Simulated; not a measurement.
# Al2Cu4Mn2, a composed functional: a self-consistent calculation at fixed positions

Program: an electronic-structure code (development build), plane waves with its own PAW datasets. The cell is strained, with displaced atoms. It was generated, and needn't be a real material.

## Input

Lengths are in Å, energies in eV and positions fractional. Keys for the starting density, mixing and convergence are left out.

```yaml
crystal:
  lattice:
    - [-3.10066, -0.009564, 3.03069]
    - [3.066715, -0.016427, 2.996745]
    - [-0.006863, 6.077715, -0.025991]
  atoms:
    - { symbol: Al, position: [0.131434, 0.962546, 0.963213] }
    - { symbol: Al, position: [0.555324, 0.496569, 0.450483] }
    - { symbol: Cu, position: [0.97521, 0.440433, 0.252225] }
    - { symbol: Cu, position: [0.503677, 0.055418, 0.700585] }
    - { symbol: Cu, position: [0.94306, 0.50039, 0.740986] }
    - { symbol: Cu, position: [0.521117, 0.06896, 0.24673] }
    - { symbol: Mn, position: [0.012301, 0.985633, 0.516901] }
    - { symbol: Mn, position: [0.557223, 0.563776, 0.989178] }
kpoints:
  mp_grid: { grid: [4, 4, 3], shift: [0.0, 0.0, 0.0] }
magnetization:
  spin_polarized: false
scf:
  occupations: { method: gaussian, width: 0.0371 }
  lower_state_search: "off"
hamiltonian:
  pseudopotentials: { kind: paw }
  xc: { exchange: { rpbe: 0.28, rpw86: 0.72 }, correlation: pbe }
basis:
  ecutwfc: 420
```

## Result

- Free energy: -35511.8211 eV per cell, -4438.9776 eV per atom (its zero depends on the PAW datasets)
- Energy extrapolated to zero smearing: -35511.8160 eV per cell
- Valence electrons: 112
- k-points at the start of the run: 26
- Spin: not polarised

Electrons near each atom are the smooth valence density's integral over a sphere (radii in Å: Al 1.40, Cu 1.40, Mn 1.40). The spheres may overlap, only waves up to 11 Å⁻¹ are summed, and the values aren't ionic charges.

| Atom | Electrons |
|---|---|
| Al 1 | 2.20 |
| Al 2 | 2.45 |
| Cu 3 | 18.72 |
| Cu 4 | 18.79 |
| Cu 5 | 18.78 |
| Cu 6 | 18.75 |
| Mn 7 | 14.46 |
| Mn 8 | 14.46 |

Long-wave Fourier components of the smooth valence density, as its integral over the cell times exp(-iG·r), in electrons:

| h k l | d, Å | Re | Im |
|---|---|---|---|
| 0 0 1 | 6.077 | -6.19 | 1.33 |
| 1 0 0 | 4.335 | -0.74 | 13.8 |
| 0 1 0 | 4.287 | -0.47 | -12.3 |
| 1 0 -1 | 3.537 | -16.0 | 2.77 |
| 1 0 1 | 3.521 | -18.4 | 4.20 |
| 0 1 -1 | 3.516 | -15.4 | 5.49 |
| 0 1 1 | 3.490 | -30.7 | 5.03 |
| 1 -1 0 | 3.083 | -34.5 | -13.2 |
| 0 0 2 | 3.039 | -34.2 | -10.6 |
| 1 1 0 | 3.014 | -33.3 | -6.92 |
| 1 -1 1 | 2.752 | 12.9 | 6.39 |
| 1 -1 -1 | 2.747 | -3.56 | 0.44 |
| 1 1 -1 | 2.709 | 1.03 | -7.77 |
| 1 1 1 | 2.691 | 2.83 | -8.02 |

This state isn't known to be the ground state.
